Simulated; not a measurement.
# Rb2F6Ge, r2SCAN: a self-consistent calculation at fixed positions

Program: an electronic-structure code (development build), plane waves with its own PAW datasets. The cell is strained, with displaced atoms. It was generated, and needn't be a real material.

## Input

Lengths are in Å, energies in eV and positions fractional. Keys for the starting density, mixing and convergence are left out.

```yaml
crystal:
  lattice:
    - [5.719301, -0.087078, -0.090958]
    - [-2.935062, 5.088755, -0.004197]
    - [-0.07486, -0.047209, 4.729135]
  atoms:
    - { symbol: Rb, position: [0.319397, 0.670115, 0.675538] }
    - { symbol: Rb, position: [0.634827, 0.305012, 0.259497] }
    - { symbol: F, position: [0.143569, 0.853217, 0.208957] }
    - { symbol: F, position: [0.139825, 0.2947, 0.204521] }
    - { symbol: F, position: [0.707832, 0.879501, 0.217342] }
    - { symbol: F, position: [0.842905, 0.145931, 0.770803] }
    - { symbol: F, position: [0.272172, 0.128875, 0.794551] }
    - { symbol: F, position: [0.859791, 0.703326, 0.781769] }
    - { symbol: Ge, position: [0.9772, 0.970617, 0.030729] }
kpoints:
  mp_grid: { grid: [4, 4, 4], shift: [0.5, 0.5, 0.0] }
magnetization:
  spin_polarized: false
scf:
  occupations: { method: fermi_dirac }
  lower_state_search: "off"
hamiltonian:
  pseudopotentials: { kind: paw }
  xc: r2scan
basis:
  ecutwfc: 500
```

## Result

- Free energy: -15725.8062 eV per cell, -1747.3118 eV per atom (its zero depends on the PAW datasets)
- Energy extrapolated to zero smearing: -15725.8062 eV per cell
- Valence electrons: 74
- k-points at the start of the run: 32
- Spin: not polarised

Electrons near each atom are the smooth valence density's integral over a sphere (radii in Å: Rb 1.40, F 0.96, Ge 1.40). The spheres may overlap, only waves up to 11 Å⁻¹ are summed, and the values aren't ionic charges.

| Atom | Electrons |
|---|---|
| Rb 1 | 7.46 |
| Rb 2 | 7.49 |
| F 3 | 6.89 |
| F 4 | 6.79 |
| F 5 | 6.88 |
| F 6 | 6.74 |
| F 7 | 6.77 |
| F 8 | 6.79 |
| Ge 9 | 16.06 |

Long-wave Fourier components of the smooth valence density, as its integral over the cell times exp(-iG·r), in electrons:

| h k l | d, Å | Re | Im |
|---|---|---|---|
| 0 1 0 | 5.043 | 19.5 | 1.27 |
| 1 -1 0 | 5.039 | 15.2 | -0.45 |
| 1 0 0 | 4.908 | 17.7 | 0.77 |
| 0 0 1 | 4.727 | 16.6 | -2.47 |
| 0 1 -1 | 3.485 | 15.3 | 2.41 |
| 1 -1 -1 | 3.479 | 13.9 | -0.67 |
| 1 0 -1 | 3.470 | 12.6 | 1.87 |
| 1 -1 1 | 3.417 | 13.8 | -4.32 |
| 0 1 1 | 3.414 | 11.5 | -2.63 |
| 1 0 1 | 3.342 | 14.0 | 1.69 |
| 1 -2 0 | 2.937 | 7.06 | -1.22 |
| 1 1 0 | 2.860 | 8.13 | 4.73 |
| 2 -1 0 | 2.858 | 7.45 | 0.15 |
| 0 2 0 | 2.521 | -7.14 | 2.33 |

This state isn't known to be the ground state.
